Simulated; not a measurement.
# AlSi2, PBE: a self-consistent calculation at fixed positions

Program: an electronic-structure code (development build), plane waves with its own PAW datasets. The cell is a known structure type with other elements put in, at an estimated volume. It was generated, and needn't be a real material.

## Input

Lengths are in Å, energies in eV and positions fractional. Keys for the starting density, mixing and convergence are left out.

```yaml
crystal:
  lattice:
    - [1.762041, 3.051944, 0.0]
    - [-1.762041, 3.051944, 0.0]
    - [0.0, 0.0, 3.833315]
  atoms:
    - { symbol: Al, position: [0.0, 0.0, 0.0] }
    - { symbol: Si, position: [0.3333, 0.3334, 0.5] }
    - { symbol: Si, position: [0.6666, 0.6667, 0.5] }
kpoints:
  mp_grid: { grid: [6, 6, 5], shift: [0.0, 0.0, 0.0] }
magnetization:
  spin_polarized: false
scf:
  occupations: { method: fermi_dirac, width: 0.0101 }
  lower_state_search: "off"
hamiltonian:
  pseudopotentials: { kind: paw }
  xc: pbe
basis:
  ecutwfc: 420
```

## Result

- Free energy: -1805.7872 eV per cell, -601.9291 eV per atom (its zero depends on the PAW datasets)
- Energy extrapolated to zero smearing: -1805.7861 eV per cell
- Valence electrons: 11
- k-points at the start of the run: 39
- Spin: not polarised

Electrons near each atom are the smooth valence density's integral over a sphere (radii in Å: Al 1.40, Si 1.40). The spheres may overlap, only waves up to 11 Å⁻¹ are summed, and the values aren't ionic charges.

| Atom | Electrons |
|---|---|
| Al 1 | 2.16 |
| Si 2 | 4.46 |
| Si 3 | 4.46 |

Long-wave Fourier components of the smooth valence density, as its integral over the cell times exp(-iG·r), in electrons:

| h k l | d, Å | Re | Im |
|---|---|---|---|
| 0 0 1 | 3.833 | -2.71 | 0.00 |
| 0 1 0 | 3.052 | -0.66 | 0.00 |
| 1 0 0 | 3.052 | -0.66 | 0.00 |
| 1 1 0 | 3.052 | -0.66 | 0.00 |
| 0 1 1 | 2.388 | 0.52 | 0.00 |
| 0 1 -1 | 2.388 | 0.52 | 0.00 |
| 1 0 1 | 2.388 | 0.52 | 0.00 |
| 1 0 -1 | 2.388 | 0.52 | 0.00 |
| 1 1 1 | 2.388 | 0.52 | 0.00 |
| 1 1 -1 | 2.388 | 0.52 | 0.00 |
| 0 0 2 | 1.917 | -0.10 | 0.00 |
| 1 -1 0 | 1.762 | -0.54 | 0.00 |
| 1 2 0 | 1.762 | -0.54 | 0.00 |
| 2 1 0 | 1.762 | -0.54 | 0.00 |

This state isn't known to be the ground state.
